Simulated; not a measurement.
# Ni2Y2In4, r2SCAN: a self-consistent calculation at fixed positions

Program: an electronic-structure code (development build), plane waves with its own PAW datasets. The cell matches entry 1535350 of the Crystallography Open Database, at 1.004 times its volume per atom.

## Input

Lengths are in Å, energies in eV and positions fractional. Keys for the starting density, mixing and convergence are left out.

```yaml
crystal:
  lattice:
    - [4.320391, 0.0, 0.0]
    - [2.160195, -5.216267, 0.0]
    - [0.0, 0.0, -7.308781]
  atoms:
    - { symbol: Ni, position: [0.78756, 0.42488, 0.75] }
    - { symbol: Ni, position: [0.21244, 0.57512, 0.25] }
    - { symbol: "Y", position: [0.06858, 0.86284, 0.75] }
    - { symbol: "Y", position: [0.93142, 0.13716, 0.25] }
    - { symbol: In, position: [0.35706, 0.28588, 0.95022] }
    - { symbol: In, position: [0.64294, 0.71412, 0.45022] }
    - { symbol: In, position: [0.64294, 0.71412, 0.04978] }
    - { symbol: In, position: [0.35706, 0.28588, 0.54978] }
kpoints:
  mp_grid: { grid: [5, 4, 3], shift: [0.5, 0.5, 0.5] }
magnetization:
  spin_polarized: false
scf:
  occupations: { method: fermi_dirac }
  lower_state_search: "off"
hamiltonian:
  pseudopotentials: { kind: paw }
  xc: r2scan
basis:
  ecutwfc: 500
```

## Result

- Free energy: -41861.7188 eV per cell, -5232.7148 eV per atom (its zero depends on the PAW datasets)
- Energy extrapolated to zero smearing: -41861.6699 eV per cell
- Valence electrons: 110
- k-points at the start of the run: 20
- Spin: not polarised

Electrons near each atom are the smooth valence density's integral over a sphere (radii in Å: Ni 1.38, Y 1.40, In 1.40). The spheres may overlap, only waves up to 11 Å⁻¹ are summed, and the values aren't ionic charges.

| Atom | Electrons |
|---|---|
| Ni 1 | 17.68 |
| Ni 2 | 17.68 |
| Y 3 | 8.81 |
| Y 4 | 8.81 |
| In 5 | 11.64 |
| In 6 | 11.64 |
| In 7 | 11.64 |
| In 8 | 11.64 |

Long-wave Fourier components of the smooth valence density, as its integral over the cell times exp(-iG·r), in electrons:

| h k l | d, Å | Re | Im |
|---|---|---|---|
| 0 1 0 | 5.216 | -27.9 | 0.00 |
| 0 1 1 | 4.246 | 14.8 | 0.00 |
| 0 1 -1 | 4.246 | -14.8 | 0.00 |
| 1 0 0 | 3.992 | -3.66 | 0.00 |
| 1 1 0 | 3.992 | -3.66 | 0.00 |
| 0 0 2 | 3.654 | -13.8 | 0.00 |
| 1 0 1 | 3.503 | -15.2 | 0.00 |
| 1 0 -1 | 3.503 | 15.2 | 0.00 |
| 1 1 1 | 3.503 | 15.2 | 0.00 |
| 1 1 -1 | 3.503 | -15.2 | 0.00 |
| 0 1 2 | 2.993 | 12.2 | 0.00 |
| 0 1 -2 | 2.993 | 12.2 | 0.00 |
| 1 2 0 | 2.709 | 10.5 | 0.00 |
| 1 -1 0 | 2.709 | 10.5 | 0.00 |

This state isn't known to be the ground state.
